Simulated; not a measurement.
# OsEr, PBE: a self-consistent calculation at fixed positions

Program: an electronic-structure code (development build), plane waves with its own PAW datasets. The cell is a known structure type with other elements put in, then strained and with its atoms displaced. It was generated, and needn't be a real material.

## Input

Lengths are in Å, energies in eV and positions fractional. Keys for the starting density, mixing and convergence are left out.

```yaml
crystal:
  lattice:
    - [3.399328, -0.090844, -0.084722]
    - [-0.090844, 3.416459, -0.041346]
    - [-0.084722, -0.041346, 3.384546]
  atoms:
    - { symbol: Os, position: [0.421605, 0.568935, 0.506474], spin: 2.0 }
    - { symbol: Er, position: [0.016025, 0.95926, 0.016648], spin: 3.0 }
kpoints:
  mp_grid: { grid: [5, 5, 5], shift: [0.0, 0.0, 0.0] }
magnetization:
  spin_polarized: true
scf:
  occupations: { method: tetrahedron }
hamiltonian:
  pseudopotentials: { kind: paw }
  xc: pbe
basis:
  ecutwfc: 420
```

## Result

- Free energy: -23470.5743 eV per cell, -11735.2871 eV per atom (its zero depends on the PAW datasets)
- Valence electrons: 38
- k-points at the start of the run: 63
- Spin: collinear
- Total spin moment of the cell: about 3.8 μB

Electrons near each atom are the smooth valence density's integral over a sphere (radii in Å: Os 1.40, Er 1.40). The spheres may overlap, only waves up to 11 Å⁻¹ are summed, and the values aren't ionic charges. The spin moments are the program's own, from other spheres that don't overlap.

| Atom | Electrons | Spin moment, μB |
|---|---|---|
| Os 1 | 14.84 | 0.64 |
| Er 2 | 20.31 | 2.85 |

Long-wave Fourier components of the smooth valence density, as its integral over the cell times exp(-iG·r), in electrons:

| h k l | d, Å | Re | Im |
|---|---|---|---|
| 0 1 0 | 3.412 | 5.82 | 8.34 |
| 1 0 0 | 3.392 | 6.52 | -6.45 |
| 0 0 1 | 3.381 | 5.28 | -1.22 |
| 1 -1 0 | 2.474 | 16.0 | 1.42 |
| 1 0 -1 | 2.458 | 18.5 | 3.68 |
| 0 1 -1 | 2.434 | 18.0 | 1.63 |
| 0 1 1 | 2.370 | 17.9 | -1.29 |
| 1 1 0 | 2.343 | 18.4 | 2.24 |
| 1 0 1 | 2.336 | 17.5 | 0.48 |
| 1 -1 -1 | 2.014 | 6.96 | -6.76 |
| 1 -1 1 | 1.979 | 5.83 | -8.28 |
| 1 1 -1 | 1.976 | 4.69 | 2.06 |
| 1 1 1 | 1.879 | 4.88 | 0.39 |
| 0 2 0 | 1.706 | 9.45 | 1.24 |

This state isn't known to be the ground state. An open f shell has many self-consistent states, and a run often ends in a higher one.
